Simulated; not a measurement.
# Mn2Cr4O8, PBE +U: a self-consistent calculation at fixed positions

Program: an electronic-structure code (development build), plane waves with its own PAW datasets. The cell is strained, with displaced atoms. It was generated, and needn't be a real material.

## Input

Lengths are in Å, energies in eV and positions fractional. Keys for the starting density, mixing and convergence are left out.

```yaml
crystal:
  lattice:
    - [-0.007947, 4.018545, 4.024297]
    - [4.004045, -0.053976, 4.070326]
    - [4.143584, 4.204114, -0.193515]
  atoms:
    - { symbol: Mn, position: [0.002235, 0.982118, 0.022067], spin: 4.5 }
    - { symbol: Mn, position: [0.257213, 0.24834, 0.243997], spin: 4.5 }
    - { symbol: Cr, position: [0.591509, 0.634672, 0.64054], spin: 3.0 }
    - { symbol: Cr, position: [0.148282, 0.640167, 0.605293], spin: 3.0 }
    - { symbol: Cr, position: [0.611276, 0.641786, 0.130596], spin: 3.0 }
    - { symbol: Cr, position: [0.627356, 0.111802, 0.605807], spin: 3.0 }
    - { symbol: O, position: [0.401521, 0.386364, 0.415027], spin: 0.0 }
    - { symbol: O, position: [0.452636, 0.86082, 0.840495], spin: 0.0 }
    - { symbol: O, position: [0.38955, 0.391198, 0.829902], spin: 0.0 }
    - { symbol: O, position: [0.843255, 0.428438, 0.907631], spin: 0.0 }
    - { symbol: O, position: [0.822375, 0.400882, 0.416094], spin: 0.0 }
    - { symbol: O, position: [0.862823, 0.876126, 0.845743], spin: 0.0 }
    - { symbol: O, position: [0.397414, 0.824366, 0.396985], spin: 0.0 }
    - { symbol: O, position: [0.855299, 0.845456, 0.45001], spin: 0.0 }
kpoints:
  mp_grid: { grid: [4, 4, 4], shift: [0.0, 0.5, 0.0] }
magnetization:
  spin_polarized: true
scf:
  occupations: { method: fermi_dirac }
hamiltonian:
  pseudopotentials: { kind: paw }
  xc: pbe
  hubbard:
    projectors: all-electron-ortho-atomic
    sites:
      - { species: Cr, l: d, u_eff: 2.89 }
      - { species: Mn, l: d, u_eff: 2.41 }
basis:
  ecutwfc: 420
```

## Result

- Free energy: -25841.5540 eV per cell, -1845.8253 eV per atom (its zero depends on the PAW datasets)
- Energy extrapolated to zero smearing: -25841.5539 eV per cell
- Valence electrons: 134
- k-points at the start of the run: 32
- Spin: collinear
- Total spin moment of the cell: about 4.0 μB

Electrons near each atom are the smooth valence density's integral over a sphere (radii in Å: Mn 1.40, Cr 1.40, O 0.95). The spheres may overlap, only waves up to 11 Å⁻¹ are summed, and the values aren't ionic charges. The spin moments are the program's own, from other spheres that don't overlap.

| Atom | Electrons | Spin moment, μB |
|---|---|---|
| Mn 1 | 14.27 | 3.88 |
| Mn 2 | 14.32 | 3.92 |
| Cr 3 | 15.17 | -2.13 |
| Cr 4 | 14.98 | 2.17 |
| Cr 5 | 14.71 | -2.16 |
| Cr 6 | 15.41 | -2.07 |
| O 7 | 5.94 | 0.04 |
| O 8 | 5.96 | 0.01 |
| O 9 | 5.84 | 0.02 |
| O 10 | 5.78 | 0.02 |
| O 11 | 5.81 | 0.04 |
| O 12 | 5.81 | 0.05 |
| O 13 | 5.97 | 0.03 |
| O 14 | 5.93 | 0.01 |

Long-wave Fourier components of the smooth valence density, as the integral over the cell of the density times exp(-iG·r), in electrons:

| h k l | d, Å | Re | Im |
|---|---|---|---|
| 0 0 1 | 4.956 | -10.6 | 6.91 |
| 0 1 0 | 4.737 | -5.65 | 12.6 |
| 1 0 0 | 4.670 | -13.4 | 6.38 |
| 1 1 1 | 4.658 | -10.0 | -8.55 |
| 1 1 0 | 4.137 | 2.61 | 1.49 |
| 1 0 1 | 4.132 | 2.40 | -1.85 |
| 0 1 1 | 4.074 | -3.06 | -1.00 |
| 0 1 -1 | 3.010 | 21.7 | -1.11 |
| 1 0 -1 | 2.954 | 22.7 | 4.55 |
| 1 1 2 | 2.946 | 21.6 | 0.68 |
| 1 -1 0 | 2.858 | 21.7 | 3.43 |
| 1 2 1 | 2.854 | 21.9 | -3.83 |
| 2 1 1 | 2.844 | 22.6 | 2.62 |
| 1 1 -1 | 2.563 | 17.0 | -22.1 |

This state isn't known to be the ground state.
